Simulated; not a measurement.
# Ru2Si2Gd, PBEsol: a self-consistent calculation at fixed positions

Program: an electronic-structure code (development build), plane waves with its own PAW datasets. The cell is a crystal's, with a point defect. It was generated, and needn't be a real material.

## Input

Lengths are in Å, energies in eV and positions fractional. Keys for the starting density, mixing and convergence are left out.

```yaml
crystal:
  lattice:
    - [-0.001795, 4.122465, -0.008828]
    - [4.078899, -0.001795, -0.013818]
    - [2.055393, 2.071094, -5.300568]
  atoms:
    - { symbol: Ru, position: [0.321088, 0.300237, 0.298374] }
    - { symbol: Si, position: [0.691973, 0.670472, 0.748558] }
    - { symbol: Ru, position: [0.748034, 0.239154, 0.485995] }
    - { symbol: Si, position: [0.269979, 0.703447, 0.559533] }
    - { symbol: Gd, position: [0.028547, 0.027509, 0.989449] }
kpoints:
  mp_grid: { grid: [5, 5, 4], shift: [0.5, 0.0, 0.0] }
magnetization:
  spin_polarized: false
scf:
  occupations: { method: fermi_dirac, width: 0.0822 }
  lower_state_search: "off"
hamiltonian:
  pseudopotentials: { kind: paw }
  xc: pbesol
basis:
  ecutwfc: 420
```

## Result

- Free energy: -22097.5965 eV per cell, -4419.5193 eV per atom (its zero depends on the PAW datasets)
- Energy extrapolated to zero smearing: -22097.2424 eV per cell
- Valence electrons: 58
- k-points at the start of the run: 51
- Spin: not polarised

Electrons near each atom are the smooth valence density's integral over a sphere (radii in Å: Ru 1.40, Si 1.40, Gd 1.40). The spheres may overlap, only waves up to 11 Å⁻¹ are summed, and the values aren't ionic charges.

| Atom | Electrons |
|---|---|
| Ru 1 | 15.57 |
| Si 2 | 3.77 |
| Ru 3 | 15.65 |
| Si 4 | 3.77 |
| Gd 5 | 15.85 |

Long-wave Fourier components of the smooth valence density, as its integral over the cell times exp(-iG·r), in electrons:

| h k l | d, Å | Re | Im |
|---|---|---|---|
| 0 0 1 | 5.289 | -5.25 | -9.37 |
| 1 0 1 | 3.846 | 4.32 | -4.07 |
| 1 0 0 | 3.836 | 6.34 | -1.22 |
| 0 1 1 | 3.814 | -0.56 | 14.1 |
| 0 1 0 | 3.797 | 8.20 | -21.3 |
| 1 -1 0 | 2.901 | 10.2 | -0.48 |
| 1 1 1 | 2.898 | 8.46 | -0.39 |
| 1 0 2 | 2.685 | 15.1 | 11.1 |
| 0 1 2 | 2.676 | 19.1 | -3.53 |
| 1 0 -1 | 2.674 | 17.6 | -11.2 |
| 0 1 -1 | 2.659 | 18.8 | 6.01 |
| 0 0 2 | 2.645 | 10.4 | 7.10 |
| 1 1 2 | 2.550 | 19.1 | -7.70 |
| 1 -1 -1 | 2.545 | 16.1 | 5.57 |

This state isn't known to be the ground state.
